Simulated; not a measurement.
# Mn4Sb4H2Si2Ga2Ca2, PBE: a self-consistent calculation at fixed positions

Program: an electronic-structure code (development build), plane waves with its own PAW datasets. The cell is a stack of two films. It was generated, and needn't be a real material.

## Input

Lengths are in Å, energies in eV and positions fractional. Keys for the starting density, mixing and convergence are left out.

```yaml
crystal:
  lattice:
    - [5.593663, 0.012983, 0.019329]
    - [0.010108, 4.123592, -0.032952]
    - [0.05495, -0.120327, 15.454471]
  atoms:
    - { symbol: Mn, position: [0.598687, 0.476386, 0.036866] }
    - { symbol: Mn, position: [0.627876, 0.920603, 0.294505] }
    - { symbol: Mn, position: [0.133907, 0.38105, 0.048431] }
    - { symbol: Mn, position: [0.151864, 0.951868, 0.304809] }
    - { symbol: Sb, position: [0.900217, 0.942233, 0.11805] }
    - { symbol: Sb, position: [0.921751, 0.445549, 0.38893] }
    - { symbol: Sb, position: [0.419944, 0.402425, 0.211249] }
    - { symbol: Sb, position: [0.36461, 0.930372, 0.493672] }
    - { symbol: H, position: [0.611214, 0.425909, 0.588703] }
    - { symbol: H, position: [0.586878, 0.88201, 0.78972] }
    - { symbol: Si, position: [0.129704, 0.953311, 0.649555] }
    - { symbol: Si, position: [0.096671, 0.366659, 0.862834] }
    - { symbol: Ga, position: [0.261538, 0.466231, 0.588752] }
    - { symbol: Ga, position: [0.21778, 0.920703, 0.782824] }
    - { symbol: Ca, position: [0.675766, 0.416421, 0.714278] }
    - { symbol: Ca, position: [0.669006, 0.934899, 0.928373] }
kpoints:
  mp_grid: { grid: [3, 5, 2], shift: [0.5, 0.5, 0.5] }
magnetization:
  spin_polarized: false
scf:
  occupations: { method: fermi_dirac }
  lower_state_search: "off"
hamiltonian:
  pseudopotentials: { kind: paw }
  xc: pbe
basis:
  ecutwfc: 420
```

## Result

- Free energy: -54026.6959 eV per cell, -3376.6685 eV per atom (its zero depends on the PAW datasets)
- Energy extrapolated to zero smearing: -54026.2951 eV per cell
- Valence electrons: 176
- k-points at the start of the run: 15
- Spin: not polarised

Electrons near each atom are the smooth valence density's integral over a sphere (radii in Å: Mn 1.40, Sb 1.40, H 0.66, Si 1.40, Ga 1.40, Ca 1.40). The spheres may overlap, only waves up to 11 Å⁻¹ are summed, and the values aren't ionic charges.

| Atom | Electrons |
|---|---|
| Mn 1 | 14.23 |
| Mn 2 | 14.17 |
| Mn 3 | 14.20 |
| Mn 4 | 14.18 |
| Sb 5 | 13.08 |
| Sb 6 | 12.98 |
| Sb 7 | 13.04 |
| Sb 8 | 13.07 |
| H 9 | 0.64 |
| H 10 | 0.65 |
| Si 11 | 3.60 |
| Si 12 | 3.11 |
| Ga 13 | 12.35 |
| Ga 14 | 12.34 |
| Ca 15 | 8.44 |
| Ca 16 | 8.56 |

Long-wave Fourier components of the smooth valence density, as its integral over the cell times exp(-iG·r), in electrons:

| h k l | d, Å | Re | Im |
|---|---|---|---|
| 0 0 1 | 15.453 | 5.89 | -29.6 |
| 0 0 2 | 7.726 | -3.71 | -6.54 |
| 1 0 0 | 5.593 | -4.86 | -16.6 |
| 1 0 1 | 5.271 | 10.9 | 16.7 |
| 1 0 -1 | 5.248 | -7.59 | 22.1 |
| 0 0 3 | 5.151 | 18.4 | -9.89 |
| 1 0 2 | 4.546 | -7.12 | 6.10 |
| 1 0 -2 | 4.516 | 9.87 | -4.82 |
| 0 1 0 | 4.123 | 2.03 | -0.77 |
| 0 1 -1 | 4.000 | -6.27 | -1.16 |
| 0 1 1 | 3.968 | -7.88 | -13.8 |
| 0 0 4 | 3.863 | 14.6 | -35.3 |
| 1 0 3 | 3.803 | 16.4 | -8.23 |
| 1 0 -3 | 3.776 | -4.11 | 41.7 |

This state isn't known to be the ground state.
